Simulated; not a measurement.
# H6Tl2Be2, PBE: a self-consistent calculation at fixed positions

Program: an electronic-structure code (development build), plane waves with its own PAW datasets. The cell is a known structure type with other elements put in, then strained and with its atoms displaced. It was generated, and needn't be a real material.

## Input

Lengths are in Å, energies in eV and positions fractional. Keys for the starting density, mixing and convergence are left out.

```yaml
crystal:
  lattice:
    - [4.692476, -0.033029, 0.060243]
    - [-0.038466, 5.429305, -0.00186]
    - [-2.14011, 0.013346, 6.724703]
  atoms:
    - { symbol: H, position: [0.905242, 0.231257, 0.632076] }
    - { symbol: H, position: [0.095351, 0.761992, 0.364811] }
    - { symbol: Tl, position: [0.20055, 0.755959, 0.775565] }
    - { symbol: Tl, position: [0.829479, 0.256089, 0.231423] }
    - { symbol: H, position: [0.707516, 0.444723, 0.842096] }
    - { symbol: H, position: [0.310243, 0.950354, 0.166502] }
    - { symbol: H, position: [0.309944, 0.5604, 0.183492] }
    - { symbol: H, position: [0.678102, 0.052045, 0.827736] }
    - { symbol: Be, position: [0.758096, 0.250695, 0.764989] }
    - { symbol: Be, position: [0.243376, 0.735617, 0.244228] }
kpoints:
  mp_grid: { grid: [4, 4, 3], shift: [0.5, 0.5, 0.0] }
magnetization:
  spin_polarized: false
scf:
  occupations: { method: fermi_dirac }
  lower_state_search: "off"
hamiltonian:
  pseudopotentials: { kind: paw }
  xc: pbe
basis:
  ecutwfc: 420
```

## Result

- Free energy: -23165.3538 eV per cell, -2316.5354 eV per atom (its zero depends on the PAW datasets)
- Energy extrapolated to zero smearing: -23165.3538 eV per cell
- Valence electrons: 36
- k-points at the start of the run: 24
- Spin: not polarised

Electrons near each atom are the smooth valence density's integral over a sphere (radii in Å: H 0.66, Tl 1.40, Be 1.31). The spheres may overlap, only waves up to 11 Å⁻¹ are summed, and the values aren't ionic charges.

| Atom | Electrons |
|---|---|
| H 1 | 0.72 |
| H 2 | 0.74 |
| Tl 3 | 11.10 |
| Tl 4 | 11.10 |
| H 5 | 0.75 |
| H 6 | 0.70 |
| H 7 | 0.81 |
| H 8 | 0.75 |
| Be 9 | 2.68 |
| Be 10 | 2.78 |

Long-wave Fourier components of the smooth valence density, as its integral over the cell times exp(-iG·r), in electrons:

| h k l | d, Å | Re | Im |
|---|---|---|---|
| 0 0 1 | 6.752 | 3.89 | -0.16 |
| 0 1 0 | 5.429 | 0.08 | 0.02 |
| 1 0 0 | 4.489 | 7.77 | -0.70 |
| 1 0 -1 | 4.370 | -11.6 | 1.25 |
| 0 1 -1 | 4.232 | 13.5 | -0.57 |
| 0 1 1 | 4.230 | -13.6 | 1.19 |
| 1 -1 0 | 3.483 | -18.3 | 0.89 |
| 1 1 0 | 3.437 | 17.9 | -1.85 |
| 1 -1 -1 | 3.426 | -7.52 | 0.20 |
| 1 1 -1 | 3.383 | 7.00 | -0.86 |
| 0 0 2 | 3.376 | -18.5 | 0.85 |
| 1 0 1 | 3.320 | 7.94 | -1.53 |
| 1 0 -2 | 3.179 | -6.99 | 0.67 |
| 0 1 -2 | 2.867 | 4.15 | 0.10 |

This state isn't known to be the ground state.
